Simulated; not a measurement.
# GaOH4, a composed functional: a self-consistent calculation at fixed positions

Program: an electronic-structure code (development build), plane waves with its own PAW datasets. The system is an isolated atom, molecule or cluster in a periodic box.

## Input

Lengths are in Å, energies in eV and positions fractional. Keys for the starting density, mixing and convergence are left out.

```yaml
crystal:
  lattice:
    - [10.028301, 0.0, 0.0]
    - [0.0, 9.481622, 0.0]
    - [0.0, 0.0, 9.200678]
  atoms:
    - { symbol: Ga, position: [0.586919695, 0.497829196, 0.543836547] }
    - { symbol: O, position: [0.40376393, 0.474068384, 0.557679935] }
    - { symbol: H, position: [0.360364654, 0.560756364, 0.607219681] }
    - { symbol: H, position: [0.610238463, 0.487090383, 0.392780319] }
    - { symbol: H, position: [0.639635346, 0.381142079, 0.604925261] }
    - { symbol: H, position: [0.616257142, 0.618857921, 0.591947246] }
kpoints:
  mp_grid: { grid: [1, 1, 1], shift: [0.0, 0.0, 0.0] }
magnetization:
  spin_polarized: false
scf:
  occupations: { method: fermi_dirac }
  lower_state_search: "off"
hamiltonian:
  pseudopotentials: { kind: paw }
  xc: { exchange: slater, correlation: pbe }
basis:
  ecutwfc: 420
```

## Result

- Free energy: -4273.9725 eV per cell, -712.3288 eV per atom (its zero depends on the PAW datasets)
- Energy extrapolated to zero smearing: -4273.8909 eV per cell
- Valence electrons: 23
- k-points at the start of the run: 1
- Spin: not polarised

Electrons near each atom are the smooth valence density's integral over a sphere (radii in Å: Ga 1.40, O 0.95, H 0.66). The spheres may overlap, only waves up to 11 Å⁻¹ are summed, and the values aren't ionic charges.

| Atom | Electrons |
|---|---|
| Ga 1 | 13.47 |
| O 2 | 5.65 |
| H 3 | 0.88 |
| H 4 | 0.67 |
| H 5 | 0.74 |
| H 6 | 0.86 |

Long-wave Fourier components of the smooth valence density, as its integral over the cell times exp(-iG·r), in electrons:

| h k l | d, Å | Re | Im |
|---|---|---|---|
| 1 0 0 | 10.028 | -18.2 | 4.44 |
| 0 1 0 | 9.482 | -21.3 | -0.95 |
| 0 0 1 | 9.201 | -20.4 | 6.48 |
| 1 1 0 | 6.890 | 16.7 | -3.22 |
| 1 -1 0 | 6.890 | 17.2 | -4.65 |
| 1 0 1 | 6.780 | 15.6 | -9.00 |
| 1 0 -1 | 6.780 | 16.8 | 1.12 |
| 0 1 1 | 6.603 | 19.3 | -5.01 |
| 0 1 -1 | 6.603 | 18.8 | 6.73 |
| 1 1 1 | 5.515 | -14.7 | 7.46 |
| 1 1 -1 | 5.515 | -15.2 | -1.66 |
| 1 -1 1 | 5.515 | -14.9 | 8.90 |
| 1 -1 -1 | 5.515 | -16.0 | -0.50 |
| 2 0 0 | 5.014 | 7.01 | -6.68 |

This state isn't known to be the ground state.
